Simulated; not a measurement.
# Nb4Ni4Sb4Cu, PBE: a self-consistent calculation at fixed positions

Program: an electronic-structure code (development build), plane waves with its own PAW datasets. The cell is a crystal's, with a point defect. It was generated, and needn't be a real material.

## Input

Lengths are in Å, energies in eV and positions fractional. Keys for the starting density, mixing and convergence are left out.

```yaml
crystal:
  lattice:
    - [-6.192555, -0.080279, 0.062639]
    - [-0.062639, -0.134109, 6.063665]
    - [3.145238, 6.049743, 2.866404]
  atoms:
    - { symbol: Nb, position: [0.798244, 0.267916, 0.519796] }
    - { symbol: Nb, position: [0.28189, 0.781618, 0.502593] }
    - { symbol: Nb, position: [0.994516, 0.407234, 0.035091] }
    - { symbol: Nb, position: [0.471003, 0.983592, 0.979912] }
    - { symbol: Ni, position: [0.888468, 0.121298, 0.253386] }
    - { symbol: Ni, position: [0.376851, 0.635765, 0.248941] }
    - { symbol: Ni, position: [0.623476, 0.849982, 0.74024] }
    - { symbol: Ni, position: [0.164886, 0.349572, 0.818882] }
    - { symbol: Sb, position: [0.913105, 0.030528, 0.971468] }
    - { symbol: Sb, position: [0.492044, 0.484008, 0.049304] }
    - { symbol: Sb, position: [0.746653, 0.70352, 0.497099] }
    - { symbol: Sb, position: [0.242232, 0.24845, 0.480013] }
    - { symbol: Cu, position: [0.084443, 0.840417, 0.806743] }
kpoints:
  mp_grid: { grid: [4, 3, 3], shift: [0.0, 0.0, 0.5] }
magnetization:
  spin_polarized: false
scf:
  occupations: { method: fermi_dirac }
  lower_state_search: "off"
hamiltonian:
  pseudopotentials: { kind: paw }
  xc: pbe
basis:
  ecutwfc: 420
```

## Result

- Free energy: -74127.4603 eV per cell, -5702.1123 eV per atom (its zero depends on the PAW datasets)
- Energy extrapolated to zero smearing: -74127.2622 eV per cell
- Valence electrons: 203
- k-points at the start of the run: 19
- Spin: not polarised

Electrons near each atom are the smooth valence density's integral over a sphere (radii in Å: Nb 1.40, Ni 1.38, Sb 1.40, Cu 1.40). The spheres may overlap, only waves up to 11 Å⁻¹ are summed, and the values aren't ionic charges.

| Atom | Electrons |
|---|---|
| Nb 1 | 11.47 |
| Nb 2 | 11.38 |
| Nb 3 | 11.66 |
| Nb 4 | 11.41 |
| Ni 5 | 18.30 |
| Ni 6 | 18.12 |
| Ni 7 | 18.07 |
| Ni 8 | 18.11 |
| Sb 9 | 13.57 |
| Sb 10 | 13.43 |
| Sb 11 | 13.37 |
| Sb 12 | 13.35 |
| Cu 13 | 18.93 |

Long-wave Fourier components of the smooth valence density, as its integral over the cell times exp(-iG·r), in electrons:

| h k l | d, Å | Re | Im |
|---|---|---|---|
| 0 0 1 | 6.071 | 10.9 | 12.0 |
| 1 0 -1 | 5.572 | 1.15 | -17.2 |
| 0 1 0 | 5.518 | 9.41 | 6.61 |
| 1 0 0 | 5.459 | 12.2 | -8.24 |
| 0 1 1 | 5.329 | -12.5 | 9.15 |
| 1 1 0 | 4.373 | 15.3 | -9.97 |
| 1 -1 -1 | 4.288 | -16.6 | 7.39 |
| 1 1 -1 | 3.635 | 17.2 | 54.2 |
| 1 -1 0 | 3.525 | 16.0 | 50.5 |
| 1 -1 -2 | 3.481 | -2.88 | -39.3 |
| 1 1 1 | 3.467 | 1.19 | -30.7 |
| 0 1 -1 | 3.436 | 15.6 | -21.4 |
| 1 0 -2 | 3.428 | -22.1 | -11.2 |
| 1 0 1 | 3.349 | 10.9 | 4.74 |

This state isn't known to be the ground state.
